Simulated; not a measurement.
# TiNaS2, RPBE: a self-consistent calculation at fixed positions

Program: an electronic-structure code (development build), plane waves with its own PAW datasets. The cell matches entry 1538532 of the Crystallography Open Database, at 1.020 times its volume per atom.

## Input

Lengths are in Å, energies in eV and positions fractional. Keys for the starting density, mixing and convergence are left out.

```yaml
crystal:
  lattice:
    - [1.745794, 3.023801, 0.0]
    - [-1.745794, 3.023801, 0.0]
    - [-1.745794, 1.00793, 6.904667]
  atoms:
    - { symbol: Ti, position: [0.0, 0.0, 0.0] }
    - { symbol: Na, position: [0.5, 0.0, 0.5] }
    - { symbol: S, position: [0.274, 0.452, 0.822] }
    - { symbol: S, position: [0.726, 0.548, 0.178] }
kpoints:
  mp_grid: { grid: [6, 6, 3], shift: [0.0, 0.5, 0.0] }
magnetization:
  spin_polarized: false
scf:
  occupations: { method: methfessel_paxton, width: 0.0911 }
  lower_state_search: "off"
hamiltonian:
  pseudopotentials: { kind: paw }
  xc: rpbe
basis:
  ecutwfc: 420
```

## Result

- Free energy: -5808.7700 eV per cell, -1452.1925 eV per atom (its zero depends on the PAW datasets)
- Energy extrapolated to zero smearing: -5808.7699 eV per cell
- Valence electrons: 33
- k-points at the start of the run: 33
- Spin: not polarised

Electrons near each atom are the smooth valence density's integral over a sphere (radii in Å: Ti 1.40, Na 1.40, S 1.32). The spheres may overlap, only waves up to 11 Å⁻¹ are summed, and the values aren't ionic charges.

| Atom | Electrons |
|---|---|
| Ti 1 | 11.37 |
| Na 2 | 8.22 |
| S 3 | 5.58 |
| S 4 | 5.58 |

Long-wave Fourier components of the smooth valence density, as its integral over the cell times exp(-iG·r), in electrons:

| h k l | d, Å | Re | Im |
|---|---|---|---|
| 0 0 1 | 6.905 | 6.99 | 0.00 |
| 0 0 2 | 3.452 | 10.8 | 0.00 |
| 0 1 1 | 2.992 | -0.16 | 0.00 |
| 1 0 0 | 2.992 | -0.15 | 0.00 |
| 1 1 0 | 2.992 | -0.15 | 0.00 |
| 0 1 0 | 2.903 | 8.81 | 0.00 |
| 1 0 -1 | 2.903 | 8.83 | 0.00 |
| 1 1 1 | 2.903 | 8.83 | 0.00 |
| 0 1 2 | 2.611 | 16.1 | 0.00 |
| 1 0 1 | 2.611 | 16.1 | 0.00 |
| 1 1 -1 | 2.611 | 16.1 | 0.00 |
| 0 1 -1 | 2.442 | -2.32 | 0.00 |
| 1 0 -2 | 2.442 | -2.31 | 0.00 |
| 1 1 2 | 2.442 | -2.31 | 0.00 |

This state isn't known to be the ground state.
